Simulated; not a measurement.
# Be2O2, a composed functional: a self-consistent calculation at fixed positions

Program: an electronic-structure code (development build), plane waves with its own PAW datasets. The cell matches entry 9011659 of the Crystallography Open Database, at 1.032 times its volume per atom.

## Input

Lengths are in Å, energies in eV and positions fractional. Keys for the starting density, mixing and convergence are left out.

```yaml
crystal:
  lattice:
    - [2.72613107, 0.0, 0.0]
    - [-1.36306553, 2.36090226, 0.0]
    - [0.0, 0.0, 4.42566867]
  atoms:
    - { symbol: Be, position: [0.66667, 0.33333, 0.0] }
    - { symbol: Be, position: [0.33334, 0.66667, 0.5] }
    - { symbol: O, position: [0.66667, 0.33333, 0.378] }
    - { symbol: O, position: [0.33334, 0.66667, 0.878] }
kpoints:
  mp_grid: { grid: [7, 7, 4], shift: [0.0, 0.0, 0.5] }
magnetization:
  spin_polarized: false
scf:
  occupations: { method: fermi_dirac }
  lower_state_search: "off"
hamiltonian:
  pseudopotentials: { kind: paw }
  xc:
    exchange: { pbe: { weight: 1.0, kappa: 0.585, mu: 0.1912 } }
    correlation: pbesol
basis:
  ecutwfc: 420
```

## Result

- Free energy: -1321.3662 eV per cell, -330.3416 eV per atom (its zero depends on the PAW datasets)
- Energy extrapolated to zero smearing: -1321.3662 eV per cell
- Valence electrons: 16
- k-points at the start of the run: 16
- Spin: not polarised

Electrons near each atom are the smooth valence density's integral over a sphere (radii in Å: Be 1.31, O 0.95). The spheres may overlap, only waves up to 11 Å⁻¹ are summed, and the values aren't ionic charges.

| Atom | Electrons |
|---|---|
| Be 1 | 4.19 |
| Be 2 | 4.19 |
| O 3 | 5.90 |
| O 4 | 5.90 |

Long-wave Fourier components of the smooth valence density, as its integral over the cell times exp(-iG·r), in electrons:

| h k l | d, Å | Re | Im |
|---|---|---|---|
| 0 1 0 | 2.361 | -4.03 | 0.00 |
| 1 0 0 | 2.361 | -4.03 | 0.00 |
| 1 -1 0 | 2.361 | -4.03 | 0.00 |
| 0 0 2 | 2.213 | 0.64 | 7.03 |
| 0 1 1 | 2.083 | -3.91 | 3.82 |
| 0 1 -1 | 2.083 | 3.91 | 3.82 |
| 1 0 1 | 2.083 | 3.91 | -3.82 |
| 1 0 -1 | 2.083 | -3.91 | -3.82 |
| 1 -1 1 | 2.083 | -3.91 | 3.82 |
| 1 -1 -1 | 2.083 | 3.91 | 3.82 |
| 0 1 2 | 1.615 | -0.09 | -2.11 |
| 0 1 -2 | 1.615 | -0.09 | 2.11 |
| 1 0 2 | 1.615 | -0.09 | -2.11 |
| 1 0 -2 | 1.615 | -0.09 | 2.11 |

This state isn't known to be the ground state.
